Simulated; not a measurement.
# NiBaF6, PBEsol: a self-consistent calculation at fixed positions

Program: an electronic-structure code (development build), plane waves with its own PAW datasets. The cell is a known structure type with other elements put in, at an estimated volume. It was generated, and needn't be a real material.

## Input

Lengths are in Å, energies in eV and positions fractional. Keys for the starting density, mixing and convergence are left out.

```yaml
crystal:
  lattice:
    - [4.72708584, 0.0, 0.0]
    - [-0.65543319, 4.68142694, 0.0]
    - [-0.65543319, -0.75358681, 4.62037282]
  atoms:
    - { symbol: Ni, position: [0.0, 0.0, 0.0] }
    - { symbol: Ba, position: [0.5, 0.5, 0.5] }
    - { symbol: F, position: [0.746, 0.746, 0.085] }
    - { symbol: F, position: [0.085, 0.746, 0.746] }
    - { symbol: F, position: [0.746, 0.085, 0.746] }
    - { symbol: F, position: [0.254, 0.254, 0.915] }
    - { symbol: F, position: [0.254, 0.915, 0.254] }
    - { symbol: F, position: [0.915, 0.254, 0.254] }
kpoints:
  mp_grid: { grid: [4, 4, 4], shift: [0.0, 0.0, 0.0] }
magnetization:
  spin_polarized: false
scf:
  occupations: { method: fermi_dirac }
  lower_state_search: "off"
hamiltonian:
  pseudopotentials: { kind: paw }
  xc: pbesol
basis:
  ecutwfc: 420
```

## Result

- Free energy: -16472.7981 eV per cell, -2059.0998 eV per atom (its zero depends on the PAW datasets)
- Energy extrapolated to zero smearing: -16472.7980 eV per cell
- Valence electrons: 70
- k-points at the start of the run: 13
- Spin: not polarised

Electrons near each atom are the smooth valence density's integral over a sphere (radii in Å: Ni 1.38, Ba 1.40, F 0.96). The spheres may overlap, only waves up to 11 Å⁻¹ are summed, and the values aren't ionic charges.

| Atom | Electrons |
|---|---|
| Ni 1 | 21.30 |
| Ba 2 | 7.33 |
| F 3 | 6.74 |
| F 4 | 6.74 |
| F 5 | 6.74 |
| F 6 | 6.74 |
| F 7 | 6.74 |
| F 8 | 6.74 |

Long-wave Fourier components of the smooth valence density, as its integral over the cell times exp(-iG·r), in electrons:

| h k l | d, Å | Re | Im |
|---|---|---|---|
| 0 1 0 | 4.620 | 19.7 | 0.00 |
| 1 0 0 | 4.620 | 19.7 | 0.00 |
| 0 0 1 | 4.620 | 19.7 | 0.00 |
| 1 -1 0 | 3.567 | 18.0 | 0.00 |
| 0 1 -1 | 3.567 | 18.0 | 0.00 |
| 1 0 -1 | 3.567 | 18.0 | 0.00 |
| 0 1 1 | 3.032 | 16.5 | 0.00 |
| 1 0 1 | 3.032 | 16.5 | 0.00 |
| 1 1 0 | 3.032 | 16.5 | 0.00 |
| 1 -1 -1 | 2.823 | 19.0 | 0.00 |
| 1 1 -1 | 2.823 | 19.0 | 0.00 |
| 1 -1 1 | 2.823 | 19.0 | 0.00 |
| 1 1 1 | 2.320 | -14.7 | 0.00 |
| 0 2 0 | 2.310 | -0.57 | 0.00 |

This state isn't known to be the ground state.
